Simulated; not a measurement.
# Cr2F6, r2SCAN +U: a self-consistent calculation at fixed positions

Program: an electronic-structure code (development build), plane waves with its own PAW datasets. The cell matches entry 2102655 of the Crystallography Open Database, at 0.975 times its volume per atom.

## Input

Lengths are in Å, energies in eV and positions fractional. Keys for the starting density, mixing and convergence are left out.

```yaml
crystal:
  lattice:
    - [2.3725142, 1.36977251, 4.37455728]
    - [-2.3725142, 1.36977251, 4.37455728]
    - [0.0, -2.73954502, 4.37455728]
  atoms:
    - { symbol: Cr, position: [0.0, 0.0, 0.0] }
    - { symbol: Cr, position: [0.5, 0.5, 0.5] }
    - { symbol: F, position: [0.8919, 0.6081, 0.25] }
    - { symbol: F, position: [0.25, 0.8919, 0.6081] }
    - { symbol: F, position: [0.6081, 0.25, 0.8919] }
    - { symbol: F, position: [0.1081, 0.3919, 0.75] }
    - { symbol: F, position: [0.75, 0.1081, 0.3919] }
    - { symbol: F, position: [0.3919, 0.75, 0.1081] }
kpoints:
  mp_grid: { grid: [5, 5, 5], shift: [0.0, 0.0, 0.0] }
magnetization:
  spin_polarized: true
scf:
  occupations: { method: fermi_dirac, width: 0.0127 }
hamiltonian:
  pseudopotentials: { kind: paw }
  xc: r2scan
  hubbard:
    projectors: atomic
    sites: [{ species: Cr, l: d, u: 7.52, j: 0.5 }]
basis:
  ecutwfc: 500
```

## Result

- Free energy: -11621.8343 eV per cell, -1452.7293 eV per atom (its zero depends on the PAW datasets)
- Energy extrapolated to zero smearing: -11621.8343 eV per cell
- Valence electrons: 70
- k-points at the start of the run: 63 (the crystal's symmetry wasn't imposed)
- Spin: collinear
- Total spin moment of the cell: about -6.0 μB

Electrons near each atom are the smooth valence density's integral over a sphere (radii in Å: Cr 1.40, F 0.96). The spheres may overlap, only waves up to 11 Å⁻¹ are summed, and the values aren't ionic charges. The spin moments are the program's own, from other spheres that don't overlap.

| Atom | Electrons | Spin moment, μB |
|---|---|---|
| Cr 1 | 14.49 | -2.42 |
| Cr 2 | 14.49 | -2.42 |
| F 3 | 6.84 | 0.01 |
| F 4 | 6.84 | 0.01 |
| F 5 | 6.84 | 0.01 |
| F 6 | 6.84 | 0.01 |
| F 7 | 6.84 | 0.01 |
| F 8 | 6.84 | 0.01 |

Long-wave Fourier components of the smooth valence density, as its integral over the cell times exp(-iG·r), in electrons:

| h k l | d, Å | Re | Im |
|---|---|---|---|
| 1 1 0 | 3.483 | 22.8 | 0.00 |
| 0 1 1 | 3.483 | 22.8 | 0.00 |
| 1 0 1 | 3.483 | 22.8 | 0.00 |
| 1 1 2 | 2.564 | 13.8 | 0.00 |
| 1 2 1 | 2.564 | 13.8 | 0.00 |
| 2 1 1 | 2.564 | 13.8 | 0.00 |
| 0 1 -1 | 2.373 | 1.69 | 0.00 |
| 1 0 -1 | 2.373 | 1.69 | 0.00 |
| 1 -1 0 | 2.373 | 1.69 | 0.00 |
| 2 2 2 | 2.187 | -11.9 | 0.00 |
| 1 2 0 | 2.086 | 21.3 | 0.00 |
| 2 1 0 | 2.086 | -21.3 | 0.00 |
| 0 1 2 | 2.086 | 21.3 | 0.00 |
| 1 0 2 | 2.086 | -21.3 | 0.00 |

This state isn't known to be the ground state.
